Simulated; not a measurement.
# Sb2Ag6S6, r2SCAN: a self-consistent calculation at fixed positions

Program: an electronic-structure code (development build), plane waves with its own PAW datasets. The cell is strained, with displaced atoms. It was generated, and needn't be a real material.

## Input

Lengths are in Å, energies in eV and positions fractional. Keys for the starting density, mixing and convergence are left out.

```yaml
crystal:
  lattice:
    - [6.923147, -0.048872, 0.114972]
    - [-1.718773, 6.608823, -0.166527]
    - [-1.550482, -2.219203, 6.177225]
  atoms:
    - { symbol: Sb, position: [0.090751, 0.09517, 0.107465] }
    - { symbol: Sb, position: [0.595145, 0.583713, 0.587401] }
    - { symbol: Ag, position: [0.600248, 0.488108, 0.980758] }
    - { symbol: Ag, position: [0.000834, 0.629412, 0.512666] }
    - { symbol: Ag, position: [0.50078, 0.991109, 0.626438] }
    - { symbol: Ag, position: [0.001058, 0.132105, 0.495179] }
    - { symbol: Ag, position: [0.129704, 0.510599, 0.989377] }
    - { symbol: Ag, position: [0.497994, 0.99816, 0.128843] }
    - { symbol: S, position: [0.819483, 0.214883, 0.998201] }
    - { symbol: S, position: [0.004673, 0.783926, 0.197856] }
    - { symbol: S, position: [0.20816, 0.006806, 0.793129] }
    - { symbol: S, position: [0.723483, 0.272613, 0.514883] }
    - { symbol: S, position: [0.304465, 0.527484, 0.710111] }
    - { symbol: S, position: [0.503526, 0.718056, 0.295344] }
kpoints:
  mp_grid: { grid: [3, 3, 3], shift: [0.0, 0.0, 0.5] }
magnetization:
  spin_polarized: false
scf:
  occupations: { method: fermi_dirac }
  lower_state_search: "off"
hamiltonian:
  pseudopotentials: { kind: paw }
  xc: r2scan
total_charge: -1
basis:
  ecutwfc: 500
```

## Result

- Free energy: -64043.6628 eV per cell, -4574.5473 eV per atom (its zero depends on the PAW datasets)
- Energy extrapolated to zero smearing: -64043.6072 eV per cell
- Valence electrons: 181
- k-points at the start of the run: 14
- Spin: not polarised

Electrons near each atom are the smooth valence density's integral over a sphere (radii in Å: Sb 1.40, Ag 1.40, S 1.32). The spheres may overlap, only waves up to 11 Å⁻¹ are summed, and the values aren't ionic charges.

| Atom | Electrons |
|---|---|
| Sb 1 | 13.38 |
| Sb 2 | 13.31 |
| Ag 3 | 18.04 |
| Ag 4 | 18.06 |
| Ag 5 | 18.13 |
| Ag 6 | 18.14 |
| Ag 7 | 18.15 |
| Ag 8 | 18.06 |
| S 9 | 5.50 |
| S 10 | 5.52 |
| S 11 | 5.49 |
| S 12 | 5.53 |
| S 13 | 5.57 |
| S 14 | 5.53 |

Long-wave Fourier components of the smooth valence density, as its integral over the cell times exp(-iG·r), in electrons:

| h k l | d, Å | Re | Im |
|---|---|---|---|
| 1 0 0 | 6.363 | -1.01 | -2.51 |
| 0 1 0 | 6.161 | -0.15 | 0.65 |
| 0 0 1 | 6.154 | -0.93 | 3.16 |
| 1 -1 0 | 5.448 | -12.2 | 2.76 |
| 0 1 -1 | 5.434 | -10.4 | 5.41 |
| 1 0 -1 | 5.318 | -11.4 | -2.02 |
| 1 -1 1 | 4.190 | 2.26 | -1.66 |
| 1 1 -1 | 4.076 | 4.14 | 3.00 |
| 1 -1 -1 | 3.977 | -1.00 | 1.44 |
| 1 0 1 | 3.868 | -12.4 | -22.2 |
| 1 1 0 | 3.824 | -6.41 | -17.9 |
| 0 1 1 | 3.736 | -12.3 | -23.3 |
| 2 -1 0 | 3.325 | 22.8 | 13.7 |
| 2 0 -1 | 3.266 | -23.9 | -11.6 |

This state isn't known to be the ground state.
